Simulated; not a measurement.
# Pd3S4, r2SCAN +U with spin-orbit coupling: a self-consistent calculation at fixed positions

Program: an electronic-structure code (development build), plane waves with its own PAW datasets. The cell is a known structure type with other elements put in, then strained and with its atoms displaced. It was generated, and needn't be a real material.

## Input

Lengths are in Å, energies in eV and positions fractional. Keys for the starting density, mixing and convergence are left out.

```yaml
crystal:
  lattice:
    - [0.071976, 3.536399, -0.051458]
    - [2.886634, -1.78653, 5.243042]
    - [2.954963, 0.140306, -5.087011]
  atoms:
    - { symbol: Pd, position: [0.448905, 0.013548, 0.534371], spin: 1, spin_axis: [0.50215, 0.02384, -0.86445] }
    - { symbol: Pd, position: [0.762046, 0.503001, 0.732204], spin: 1, spin_axis: [0.50215, 0.02384, -0.86445] }
    - { symbol: Pd, position: [0.292289, 0.474522, 0.27791], spin: 1, spin_axis: [0.50215, 0.02384, -0.86445] }
    - { symbol: S, position: [0.614312, 0.259355, 0.280949] }
    - { symbol: S, position: [0.38288, 0.763109, 0.733697] }
    - { symbol: S, position: [0.135815, 0.254062, 0.786186] }
    - { symbol: S, position: [0.889849, 0.733818, 0.189607] }
kpoints:
  mp_grid: { grid: [5, 4, 4], shift: [0.0, 0.0, 0.5] }
magnetization:
  noncollinear: true
  spin_orbit: true
scf:
  occupations: { method: fermi_dirac }
hamiltonian:
  pseudopotentials: { kind: paw_fr }
  xc: r2scan
  hubbard:
    projectors: all-electron-ortho-atomic
    sites: [{ species: Pd, l: d, u_eff: 3.46 }]
basis:
  ecutwfc: 500
```

## Result

- Free energy: -24552.8190 eV per cell, -3507.5456 eV per atom (its zero depends on the PAW datasets)
- Energy extrapolated to zero smearing: -24552.7740 eV per cell
- Valence electrons: 78
- k-points at the start of the run: 80
- Spin: spinor wavefunctions, with every site's spin moment under 0.01 μB

Electrons near each atom are the smooth valence density's integral over a sphere (radii in Å: Pd 1.40, S 1.32). The spheres may overlap, only waves up to 11 Å⁻¹ are summed, and the values aren't ionic charges.

| Atom | Electrons |
|---|---|
| Pd 1 | 17.90 |
| Pd 2 | 17.90 |
| Pd 3 | 17.96 |
| S 4 | 5.85 |
| S 5 | 5.53 |
| S 6 | 5.74 |
| S 7 | 5.41 |

Eigenvalues of the Hubbard occupation matrices (spin and orbital together):

- Pd 1 4d: 0.79 0.79 0.87 0.87 0.96 0.96 0.98 0.98 0.98 0.98
- Pd 2 4d: 0.77 0.77 0.82 0.82 0.98 0.98 0.98 0.98 0.98 0.98
- Pd 3 4d: 0.77 0.77 0.83 0.83 0.96 0.96 0.97 0.97 0.99 0.99

Long-wave Fourier components of the smooth valence density, as its integral over the cell times exp(-iG·r), in electrons:

| h k l | d, Å | Re | Im |
|---|---|---|---|
| 0 1 -1 | 5.149 | -7.99 | -1.14 |
| 0 1 0 | 5.147 | -15.6 | -3.46 |
| 0 0 1 | 5.059 | -17.8 | 3.67 |
| 1 0 0 | 3.363 | -14.5 | -3.96 |
| 1 -1 0 | 3.320 | -7.17 | -6.86 |
| 1 -1 1 | 3.093 | 27.1 | -3.80 |
| 0 2 -1 | 2.990 | -18.9 | -1.90 |
| 1 0 -1 | 2.967 | 27.7 | 2.95 |
| 0 1 -2 | 2.938 | 27.8 | 7.01 |
| 0 1 1 | 2.937 | -9.92 | 4.55 |
| 1 0 1 | 2.660 | -2.82 | 5.11 |
| 1 -2 1 | 2.642 | -14.2 | 9.28 |
| 1 1 -1 | 2.602 | -17.6 | 6.34 |
| 0 2 -2 | 2.575 | -0.96 | -1.49 |

This state isn't known to be the ground state.
